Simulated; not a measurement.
# Ge2BaAl2, PBE: a self-consistent calculation at fixed positions

Program: an electronic-structure code (development build), plane waves with its own PAW datasets. The cell is strained, with displaced atoms. It was generated, and needn't be a real material.

## Input

Lengths are in Å, energies in eV and positions fractional. Keys for the starting density, mixing and convergence are left out.

```yaml
crystal:
  lattice:
    - [0.031087, 4.18176, 0.028174]
    - [4.236117, 0.031087, -0.005186]
    - [2.141937, 2.061139, -6.767231]
  atoms:
    - { symbol: Ge, position: [0.333531, 0.340431, 0.292803] }
    - { symbol: Ge, position: [0.66227, 0.629477, 0.720779] }
    - { symbol: Ba, position: [0.951406, 0.008957, 0.018557] }
    - { symbol: Al, position: [0.733707, 0.298446, 0.483773] }
    - { symbol: Al, position: [0.246808, 0.742678, 0.483097] }
kpoints:
  mp_grid: { grid: [5, 5, 3], shift: [0.0, 0.0, 0.5] }
magnetization:
  spin_polarized: false
scf:
  occupations: { method: fermi_dirac }
  lower_state_search: "off"
hamiltonian:
  pseudopotentials: { kind: paw }
  xc: pbe
basis:
  ecutwfc: 420
```

## Result

- Free energy: -15616.1128 eV per cell, -3123.2226 eV per atom (its zero depends on the PAW datasets)
- Energy extrapolated to zero smearing: -15616.0909 eV per cell
- Valence electrons: 44
- k-points at the start of the run: 38
- Spin: not polarised

Electrons near each atom are the smooth valence density's integral over a sphere (radii in Å: Ge 1.40, Ba 1.40, Al 1.40). The spheres may overlap, only waves up to 11 Å⁻¹ are summed, and the values aren't ionic charges.

| Atom | Electrons |
|---|---|
| Ge 1 | 13.26 |
| Ge 2 | 13.02 |
| Ba 3 | 7.35 |
| Al 4 | 2.20 |
| Al 5 | 2.24 |

Long-wave Fourier components of the smooth valence density, as its integral over the cell times exp(-iG·r), in electrons:

| h k l | d, Å | Re | Im |
|---|---|---|---|
| 0 0 1 | 6.778 | -2.42 | -1.10 |
| 0 1 1 | 4.046 | -8.62 | -1.65 |
| 0 1 0 | 4.040 | -9.04 | -1.57 |
| 1 0 0 | 4.011 | -6.70 | 1.41 |
| 1 0 1 | 3.980 | -11.1 | 1.48 |
| 0 0 2 | 3.389 | -13.1 | 0.91 |
| 0 1 2 | 3.094 | 21.0 | -0.85 |
| 1 0 -1 | 3.090 | 22.1 | 2.50 |
| 0 1 -1 | 3.086 | 21.5 | 2.60 |
| 1 0 2 | 3.049 | 19.8 | -0.94 |
| 1 1 1 | 2.998 | 21.6 | 1.67 |
| 1 -1 0 | 2.954 | 21.3 | -0.58 |
| 1 1 0 | 2.750 | -3.22 | -0.03 |
| 1 1 2 | 2.734 | 1.90 | 0.07 |

This state isn't known to be the ground state.
